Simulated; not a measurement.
# Sn2Rb4Au7, a composed functional: a self-consistent calculation at fixed positions

Program: an electronic-structure code (development build), plane waves with its own PAW datasets. The cell is a slab in vacuum. It was generated, and needn't be a real material.

## Input

Lengths are in Å, energies in eV and positions fractional. Keys for the starting density, mixing and convergence are left out.

```yaml
crystal:
  lattice:
    - [6.695693, 0.0, 0.0]
    - [-3.34211, -9.742764, 0.0]
    - [0.0, 0.0, 17.82726]
  atoms:
    - { symbol: Sn, position: [0.328962, 0.711089, 0.18523] }
    - { symbol: Sn, position: [0.131781, 0.419861, 0.190884] }
    - { symbol: Rb, position: [0.745577, 0.659533, 0.296077] }
    - { symbol: Rb, position: [0.667079, 0.468117, 0.096152] }
    - { symbol: Au, position: [0.962514, 0.983113, 0.030473] }
    - { symbol: Au, position: [0.845083, 0.336076, 0.298022] }
    - { symbol: Au, position: [0.408062, 0.360709, 0.291341] }
    - { symbol: Au, position: [0.046948, 0.269653, 0.092887] }
    - { symbol: Au, position: [0.711071, 0.821615, 0.103355] }
    - { symbol: Au, position: [0.368062, 0.893732, 0.282111] }
    - { symbol: Au, position: [0.025136, 0.780875, 0.089135] }
    - { symbol: Rb, position: [0.018828, 0.044613, 0.258226] }
    - { symbol: Rb, position: [0.476159, 0.134314, 0.132338] }
kpoints:
  mp_grid: { grid: [3, 2, 1], shift: [0.5, 0.0, 0.0] }
magnetization:
  spin_polarized: false
scf:
  occupations: { method: fermi_dirac, width: 0.0124 }
  lower_state_search: "off"
hamiltonian:
  pseudopotentials: { kind: paw }
  xc: { exchange: { slater: 0.73, rpw86: 0.27 }, correlation: lda }
basis:
  ecutwfc: 420
```

## Result

- Free energy: -115681.4204 eV per cell, -8898.5708 eV per atom (its zero depends on the PAW datasets)
- Energy extrapolated to zero smearing: -115681.4123 eV per cell
- Valence electrons: 197
- k-points at the start of the run: 4
- Spin: not polarised

Electrons near each atom are the smooth valence density's integral over a sphere (radii in Å: Sn 1.40, Rb 1.40, Au 1.40). The spheres may overlap, only waves up to 11 Å⁻¹ are summed, and the values aren't ionic charges.

| Atom | Electrons |
|---|---|
| Sn 1 | 12.33 |
| Sn 2 | 12.59 |
| Rb 3 | 7.45 |
| Rb 4 | 7.45 |
| Au 5 | 18.00 |
| Au 6 | 17.74 |
| Au 7 | 17.74 |
| Au 8 | 17.96 |
| Au 9 | 18.22 |
| Au 10 | 17.83 |
| Au 11 | 18.10 |
| Rb 12 | 7.45 |
| Rb 13 | 7.44 |

Long-wave Fourier components of the smooth valence density, as its integral over the cell times exp(-iG·r), in electrons:

| h k l | d, Å | Re | Im |
|---|---|---|---|
| 0 0 1 | 17.827 | 71.2 | -143 |
| 0 1 0 | 9.743 | 6.67 | 3.09 |
| 0 0 2 | 8.914 | -41.7 | -59.0 |
| 0 1 1 | 8.549 | 17.5 | 24.3 |
| 0 1 -1 | 8.549 | 23.2 | 8.54 |
| 0 1 2 | 6.577 | 46.7 | 3.41 |
| 0 1 -2 | 6.577 | 5.63 | 23.1 |
| 1 0 0 | 6.333 | 27.9 | -3.26 |
| 1 -1 0 | 6.331 | 15.4 | 10.7 |
| 1 0 1 | 5.968 | 25.6 | 1.72 |
| 1 0 -1 | 5.968 | 46.7 | 10.6 |
| 1 -1 1 | 5.966 | 34.6 | 14.4 |
| 1 -1 -1 | 5.966 | 18.0 | 7.23 |
| 0 0 3 | 5.942 | 14.6 | -11.7 |

This state isn't known to be the ground state.
